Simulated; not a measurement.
# In2Tb4Pd4, r2SCAN +U: a self-consistent calculation at fixed positions

Program: an electronic-structure code (development build), plane waves with its own PAW datasets. The cell is a known structure type with other elements put in, at an estimated volume. It was generated, and needn't be a real material.

## Input

Lengths are in Å, energies in eV and positions fractional. Keys for the starting density, mixing and convergence are left out.

```yaml
crystal:
  lattice:
    - [7.76649134, 0.0, 0.0]
    - [0.0, 7.76649134, 0.0]
    - [0.0, 0.0, 3.70347034]
  atoms:
    - { symbol: In, position: [0.0, 0.0, 0.0], spin: 0.0 }
    - { symbol: In, position: [0.5, 0.5, 0.0], spin: 0.0 }
    - { symbol: Tb, position: [0.1703, 0.6703, 0.5], spin: 6.0 }
    - { symbol: Tb, position: [0.3297, 0.1703, 0.5], spin: 6.0 }
    - { symbol: Tb, position: [0.8297, 0.3297, 0.5], spin: 6.0 }
    - { symbol: Tb, position: [0.6703, 0.8297, 0.5], spin: 6.0 }
    - { symbol: Pd, position: [0.3717, 0.8717, 0.0], spin: 1.0 }
    - { symbol: Pd, position: [0.1283, 0.3717, 0.0], spin: 1.0 }
    - { symbol: Pd, position: [0.6283, 0.1283, 0.0], spin: 1.0 }
    - { symbol: Pd, position: [0.8717, 0.6283, 0.0], spin: 1.0 }
kpoints:
  mp_grid: { grid: [3, 3, 5], shift: [0.5, 0.5, 0.5] }
magnetization:
  spin_polarized: true
scf:
  occupations: { method: fermi_dirac, width: 0.0511 }
hamiltonian:
  pseudopotentials: { kind: paw }
  xc: r2scan
  hubbard:
    projectors: all-electron-ortho-atomic
    sites: [{ species: Tb, l: f, u: 5.34, j: 0.59 }]
basis:
  ecutwfc: 500
```

## Result

- Free energy: -79002.5767 eV per cell, -7900.2577 eV per atom (its zero depends on the PAW datasets)
- Energy extrapolated to zero smearing: -79002.5492 eV per cell
- Valence electrons: 174
- k-points at the start of the run: 23 (the crystal's symmetry wasn't imposed)
- Spin: collinear
- Total spin moment of the cell: about 25.1 μB

Electrons near each atom are the smooth valence density's integral over a sphere (radii in Å: In 1.40, Tb 1.40, Pd 1.40). The spheres may overlap, only waves up to 11 Å⁻¹ are summed, and the values aren't ionic charges. The spin moments are the program's own, from other spheres that don't overlap.

| Atom | Electrons | Spin moment, μB |
|---|---|---|
| In 1 | 11.45 | 0.01 |
| In 2 | 11.45 | 0.01 |
| Tb 3 | 16.69 | 6.10 |
| Tb 4 | 16.69 | 6.10 |
| Tb 5 | 16.69 | 6.10 |
| Tb 6 | 16.69 | 6.10 |
| Pd 7 | 17.42 | -0.03 |
| Pd 8 | 17.42 | -0.03 |
| Pd 9 | 17.42 | -0.03 |
| Pd 10 | 17.42 | -0.03 |

Long-wave Fourier components of the smooth valence density, as its integral over the cell times exp(-iG·r), in electrons:

| h k l | d, Å | Re | Im |
|---|---|---|---|
| 1 1 0 | 5.492 | -23.1 | 0.00 |
| 1 -1 0 | 5.492 | -23.1 | 0.00 |
| 0 2 0 | 3.883 | -13.2 | 0.00 |
| 2 0 0 | 3.883 | -13.2 | 0.00 |
| 0 0 1 | 3.704 | 18.9 | -0.01 |
| 1 2 0 | 3.473 | -0.14 | 0.00 |
| 1 -2 0 | 3.473 | 0.14 | 0.00 |
| 2 1 0 | 3.473 | 0.14 | 0.00 |
| 2 -1 0 | 3.473 | -0.14 | 0.00 |
| 1 1 1 | 3.071 | 3.38 | 0.00 |
| 1 1 -1 | 3.071 | 3.38 | 0.00 |
| 1 -1 1 | 3.071 | 3.38 | 0.00 |
| 1 -1 -1 | 3.071 | 3.38 | 0.00 |
| 2 2 0 | 2.746 | 26.4 | 0.00 |

This state isn't known to be the ground state. An open f shell has many self-consistent states, and a run often ends in a higher one.
